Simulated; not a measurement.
# SnErAu, r2SCAN: a self-consistent calculation at fixed positions

Program: an electronic-structure code (development build), plane waves with its own PAW datasets. The cell is a known structure type with other elements put in, at an estimated volume. It was generated, and needn't be a real material.

## Input

Lengths are in Å, energies in eV and positions fractional. Keys for the starting density, mixing and convergence are left out.

```yaml
crystal:
  lattice:
    - [0.0, 3.330956, 3.330956]
    - [3.330956, 0.0, 3.330956]
    - [3.330956, 3.330956, 0.0]
  atoms:
    - { symbol: Sn, position: [0.0, 0.0, 0.0] }
    - { symbol: Er, position: [0.5, 0.5, 0.5] }
    - { symbol: Au, position: [0.25, 0.25, 0.25] }
kpoints:
  mp_grid: { grid: [5, 5, 5], shift: [0.0, 0.0, 0.0] }
magnetization:
  spin_polarized: false
scf:
  occupations: { method: gaussian, width: 0.03 }
hamiltonian:
  pseudopotentials: { kind: paw }
  xc: r2scan
basis:
  ecutwfc: 500
```

## Result

- Free energy: -31301.0054 eV per cell, -10433.6685 eV per atom (its zero depends on the PAW datasets)
- Energy extrapolated to zero smearing: -31300.9932 eV per cell
- Valence electrons: 55
- k-points at the start of the run: 63 (the crystal's symmetry wasn't imposed)
- Spin: not polarised

Electrons near each atom are the smooth valence density's integral over a sphere (radii in Å: Sn 1.40, Er 1.40, Au 1.40). The spheres may overlap, only waves up to 11 Å⁻¹ are summed, and the values aren't ionic charges.

| Atom | Electrons |
|---|---|
| Sn 1 | 12.32 |
| Er 2 | 20.00 |
| Au 3 | 18.06 |

Long-wave Fourier components of the smooth valence density, as its integral over the cell times exp(-iG·r), in electrons:

| h k l | d, Å | Re | Im |
|---|---|---|---|
| 0 0 1 | 3.846 | -6.81 | -14.1 |
| 0 1 0 | 3.846 | -6.81 | -14.1 |
| 1 0 0 | 3.846 | -6.80 | -14.1 |
| 1 1 1 | 3.846 | -6.80 | 14.1 |
| 0 1 1 | 3.331 | 11.6 | 0.00 |
| 1 0 1 | 3.331 | 11.6 | 0.00 |
| 1 1 0 | 3.331 | 11.6 | 0.00 |
| 0 1 -1 | 2.355 | 27.4 | 0.00 |
| 1 0 -1 | 2.355 | 27.4 | -0.01 |
| 1 1 2 | 2.355 | 27.4 | 0.00 |
| 1 2 1 | 2.355 | 27.4 | 0.01 |
| 1 -1 0 | 2.355 | 27.4 | 0.00 |
| 2 1 1 | 2.355 | 27.4 | 0.00 |
| 1 1 -1 | 2.009 | -5.11 | -6.98 |

This state isn't known to be the ground state.
